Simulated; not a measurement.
# YTe, a composed functional: a self-consistent calculation at fixed positions

Program: an electronic-structure code (development build), plane waves with its own PAW datasets. The cell is a known structure type with other elements put in, at an estimated volume. It was generated, and needn't be a real material.

## Input

Lengths are in Å, energies in eV and positions fractional. Keys for the starting density, mixing and convergence are left out.

```yaml
crystal:
  lattice:
    - [0.0, 3.188118, 3.188118]
    - [3.188118, 0.0, 3.188118]
    - [3.188118, 3.188118, 0.0]
  atoms:
    - { symbol: "Y", position: [0.0, 0.0, 0.0] }
    - { symbol: Te, position: [0.5, 0.5, 0.5] }
kpoints:
  mp_grid: { grid: [5, 5, 5], shift: [0.0, 0.0, 0.0] }
magnetization:
  spin_polarized: false
scf:
  occupations: { method: fermi_dirac }
  lower_state_search: "off"
hamiltonian:
  pseudopotentials: { kind: paw }
  xc: { exchange: rpw86, correlation: pbe }
basis:
  ecutwfc: 420
```

## Result

- Free energy: -10921.0987 eV per cell, -5460.5493 eV per atom (its zero depends on the PAW datasets)
- Energy extrapolated to zero smearing: -10921.0755 eV per cell
- Valence electrons: 27
- k-points at the start of the run: 10
- Spin: not polarised

Electrons near each atom are the smooth valence density's integral over a sphere (radii in Å: Y 1.40, Te 1.40). The spheres may overlap, only waves up to 11 Å⁻¹ are summed, and the values aren't ionic charges.

| Atom | Electrons |
|---|---|
| Y 1 | 8.80 |
| Te 2 | 14.23 |

Long-wave Fourier components of the smooth valence density, as its integral over the cell times exp(-iG·r), in electrons:

| h k l | d, Å | Re | Im |
|---|---|---|---|
| 0 1 0 | 3.681 | -4.65 | 0.00 |
| 1 0 0 | 3.681 | -4.65 | 0.00 |
| 0 0 1 | 3.681 | -4.65 | 0.00 |
| 1 1 1 | 3.681 | -4.65 | 0.00 |
| 1 1 0 | 3.188 | 15.4 | 0.00 |
| 0 1 1 | 3.188 | 15.4 | 0.00 |
| 1 0 1 | 3.188 | 15.4 | 0.00 |
| 1 -1 0 | 2.254 | 10.5 | 0.00 |
| 0 1 -1 | 2.254 | 10.5 | 0.00 |
| 1 0 -1 | 2.254 | 10.5 | 0.00 |
| 1 2 1 | 2.254 | 10.5 | 0.00 |
| 2 1 1 | 2.254 | 10.5 | 0.00 |
| 1 1 2 | 2.254 | 10.5 | 0.00 |
| 0 2 1 | 1.923 | -2.97 | 0.00 |

This state isn't known to be the ground state.
